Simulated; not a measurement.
# Te8Rb2Tm2, PBE: a self-consistent calculation at fixed positions

Program: an electronic-structure code (development build), plane waves with its own PAW datasets. The cell is a known structure type with other elements put in, then strained and with its atoms displaced. It was generated, and needn't be a real material.

## Input

Lengths are in Å, energies in eV and positions fractional. Keys for the starting density, mixing and convergence are left out.

```yaml
crystal:
  lattice:
    - [6.595357, -0.210161, 0.025118]
    - [-0.210161, 7.042191, 0.022756]
    - [0.032961, 0.029861, 8.722216]
  atoms:
    - { symbol: Te, position: [0.601106, 0.112156, 0.292924] }
    - { symbol: Te, position: [0.358431, 0.609981, 0.269902] }
    - { symbol: Te, position: [0.881991, 0.400276, 0.317146] }
    - { symbol: Te, position: [0.085545, 0.881829, 0.324765] }
    - { symbol: Te, position: [0.614997, 0.418048, 0.692715] }
    - { symbol: Te, position: [0.384451, 0.925799, 0.682391] }
    - { symbol: Te, position: [0.911561, 0.105082, 0.675471] }
    - { symbol: Te, position: [0.135574, 0.630518, 0.697945] }
    - { symbol: Rb, position: [0.240583, 0.260891, 0.99699] }
    - { symbol: Rb, position: [0.758865, 0.753879, 0.98627] }
    - { symbol: Tm, position: [0.251212, 0.237931, 0.498275] }
    - { symbol: Tm, position: [0.750473, 0.737015, 0.503442] }
kpoints:
  mp_grid: { grid: [3, 3, 2], shift: [0.0, 0.5, 0.5] }
magnetization:
  spin_polarized: false
scf:
  occupations: { method: fermi_dirac }
  lower_state_search: "off"
hamiltonian:
  pseudopotentials: { kind: paw }
  xc: pbe
basis:
  ecutwfc: 420
```

## Result

- Free energy: -88205.5387 eV per cell, -7350.4616 eV per atom (its zero depends on the PAW datasets)
- Energy extrapolated to zero smearing: -88205.0964 eV per cell
- Valence electrons: 192
- k-points at the start of the run: 9
- Spin: not polarised

Electrons near each atom are the smooth valence density's integral over a sphere (radii in Å: Te 1.40, Rb 1.40, Tm 1.40). The spheres may overlap, only waves up to 11 Å⁻¹ are summed, and the values aren't ionic charges.

| Atom | Electrons |
|---|---|
| Te 1 | 14.14 |
| Te 2 | 14.10 |
| Te 3 | 14.16 |
| Te 4 | 14.19 |
| Te 5 | 14.13 |
| Te 6 | 14.22 |
| Te 7 | 14.14 |
| Te 8 | 14.17 |
| Rb 9 | 7.47 |
| Rb 10 | 7.46 |
| Tm 11 | 20.93 |
| Tm 12 | 20.93 |

Long-wave Fourier components of the smooth valence density, as its integral over the cell times exp(-iG·r), in electrons:

| h k l | d, Å | Re | Im |
|---|---|---|---|
| 0 0 1 | 8.722 | -68.9 | -0.02 |
| 0 1 0 | 7.032 | 0.23 | 2.19 |
| 1 0 0 | 6.586 | 3.17 | -3.46 |
| 0 1 1 | 5.493 | -5.61 | 3.00 |
| 0 1 -1 | 5.456 | -2.99 | -1.43 |
| 1 0 1 | 5.276 | -3.33 | -1.32 |
| 1 0 -1 | 5.236 | -6.06 | -0.37 |
| 1 -1 0 | 4.962 | 13.1 | -7.48 |
| 1 1 0 | 4.665 | -10.1 | -0.33 |
| 0 0 2 | 4.361 | -22.1 | -5.33 |
| 1 -1 1 | 4.315 | -10.8 | 14.1 |
| 1 -1 -1 | 4.311 | -16.1 | 2.54 |
| 1 1 1 | 4.131 | 19.5 | 6.36 |
| 1 1 -1 | 4.096 | 5.12 | 5.02 |

This state isn't known to be the ground state.
